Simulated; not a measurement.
# Yb2Se6Nd2, PBE: a self-consistent calculation at fixed positions

Program: an electronic-structure code (development build), plane waves with its own PAW datasets. The cell is a known structure type with other elements put in, at an estimated volume. It was generated, and needn't be a real material.

## Input

Lengths are in Å, energies in eV and positions fractional. Keys for the starting density, mixing and convergence are left out.

```yaml
crystal:
  lattice:
    - [4.038195, 0.0, 0.0]
    - [2.019098, -6.500138, 0.0]
    - [0.0, 0.0, -9.791373]
  atoms:
    - { symbol: Yb, position: [0.0, 0.0, 0.0] }
    - { symbol: Yb, position: [0.0, 0.0, 0.5] }
    - { symbol: Se, position: [0.3585, 0.283, 0.9389] }
    - { symbol: Se, position: [0.6415, 0.717, 0.4389] }
    - { symbol: Se, position: [0.6415, 0.717, 0.0611] }
    - { symbol: Se, position: [0.3585, 0.283, 0.5611] }
    - { symbol: Se, position: [0.0835, 0.833, 0.75] }
    - { symbol: Se, position: [0.9165, 0.167, 0.25] }
    - { symbol: Nd, position: [0.74651, 0.50698, 0.75] }
    - { symbol: Nd, position: [0.25349, 0.49302, 0.25] }
kpoints:
  mp_grid: { grid: [5, 3, 2], shift: [0.5, 0.0, 0.5] }
magnetization:
  spin_polarized: false
scf:
  occupations: { method: fermi_dirac }
  lower_state_search: "off"
hamiltonian:
  pseudopotentials: { kind: paw }
  xc: pbe
basis:
  ecutwfc: 420
```

## Result

- Free energy: -75080.3345 eV per cell, -7508.0335 eV per atom (its zero depends on the PAW datasets)
- Energy extrapolated to zero smearing: -75079.6124 eV per cell
- Valence electrons: 172
- k-points at the start of the run: 8
- Spin: not polarised

Electrons near each atom are the smooth valence density's integral over a sphere (radii in Å: Yb 1.40, Se 1.40, Nd 1.40). The spheres may overlap, only waves up to 11 Å⁻¹ are summed, and the values aren't ionic charges.

| Atom | Electrons |
|---|---|
| Yb 1 | 22.13 |
| Yb 2 | 22.13 |
| Se 3 | 15.08 |
| Se 4 | 15.08 |
| Se 5 | 15.08 |
| Se 6 | 15.08 |
| Se 7 | 15.17 |
| Se 8 | 15.17 |
| Nd 9 | 11.41 |
| Nd 10 | 11.41 |

Long-wave Fourier components of the smooth valence density, as its integral over the cell times exp(-iG·r), in electrons:

| h k l | d, Å | Re | Im |
|---|---|---|---|
| 0 1 0 | 6.500 | 23.0 | 0.00 |
| 0 1 1 | 5.415 | -4.75 | 0.00 |
| 0 1 -1 | 5.415 | 4.75 | 0.00 |
| 0 0 2 | 4.896 | 32.4 | 0.00 |
| 0 1 2 | 3.911 | 34.4 | 0.00 |
| 0 1 -2 | 3.911 | 34.4 | 0.00 |
| 1 0 0 | 3.856 | 26.8 | 0.00 |
| 1 1 0 | 3.856 | 26.8 | 0.00 |
| 1 0 1 | 3.588 | 10.5 | 0.00 |
| 1 0 -1 | 3.588 | -10.5 | 0.00 |
| 1 1 1 | 3.588 | -10.5 | 0.00 |
| 1 1 -1 | 3.588 | 10.5 | 0.00 |
| 0 2 0 | 3.250 | -5.02 | 0.00 |
| 0 2 1 | 3.085 | -24.7 | 0.00 |

This state isn't known to be the ground state.
